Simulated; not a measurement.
# Ni4, PBE: a self-consistent calculation at fixed positions

Program: an electronic-structure code (development build), plane waves with its own PAW datasets. The cell is strained, with displaced atoms. It was generated, and needn't be a real material.

## Input

Lengths are in Å, energies in eV and positions fractional. Keys for the starting density, mixing and convergence are left out.

```yaml
crystal:
  lattice:
    - [-3.362894, 0.001813, 0.023213]
    - [-0.023213, 0.083908, 3.44543]
    - [1.668028, 3.5727, 1.795016]
  atoms:
    - { symbol: Ni, position: [0.979652, 0.954553, 0.070831] }
    - { symbol: Ni, position: [0.509685, 0.496365, 0.888635] }
    - { symbol: Ni, position: [0.751698, 0.644611, 0.540383] }
    - { symbol: Ni, position: [0.313189, 0.174563, 0.571721] }
kpoints:
  mp_grid: { grid: [6, 6, 5], shift: [0.5, 0.0, 0.5] }
magnetization:
  spin_polarized: false
scf:
  occupations: { method: fermi_dirac }
  lower_state_search: "off"
hamiltonian:
  pseudopotentials: { kind: paw }
  xc: pbe
basis:
  ecutwfc: 420
```

## Result

- Free energy: -23354.9488 eV per cell, -5838.7372 eV per atom (its zero depends on the PAW datasets)
- Energy extrapolated to zero smearing: -23354.8247 eV per cell
- Valence electrons: 72
- k-points at the start of the run: 90
- Spin: not polarised

Electrons near each atom are the smooth valence density's integral over a sphere (radii in Å: Ni 1.38). The spheres may overlap, only waves up to 11 Å⁻¹ are summed, and the values aren't ionic charges.

| Atom | Electrons |
|---|---|
| Ni 1 | 18.28 |
| Ni 2 | 19.24 |
| Ni 3 | 18.84 |
| Ni 4 | 18.62 |

Long-wave Fourier components of the smooth valence density, as its integral over the cell times exp(-iG·r), in electrons:

| h k l | d, Å | Re | Im |
|---|---|---|---|
| 0 0 1 | 3.529 | -2.93 | 13.2 |
| 0 1 1 | 3.154 | 8.54 | -10.3 |
| 0 1 0 | 3.037 | -2.71 | 2.15 |
| 1 0 0 | 3.036 | -5.24 | 3.67 |
| 1 0 -1 | 3.035 | 4.16 | 17.3 |
| 1 1 0 | 2.422 | 1.48 | -3.85 |
| 1 -1 -1 | 2.389 | -1.92 | 4.69 |
| 1 1 1 | 2.030 | 38.5 | 6.38 |
| 1 -1 -2 | 2.009 | 29.5 | -4.81 |
| 0 1 2 | 1.987 | 1.15 | -15.4 |
| 1 1 -1 | 1.966 | 29.5 | 14.1 |
| 1 -1 0 | 1.949 | 34.8 | -16.6 |
| 1 0 1 | 1.928 | 6.50 | -12.3 |
| 1 0 -2 | 1.927 | 4.30 | 18.7 |

This state isn't known to be the ground state.
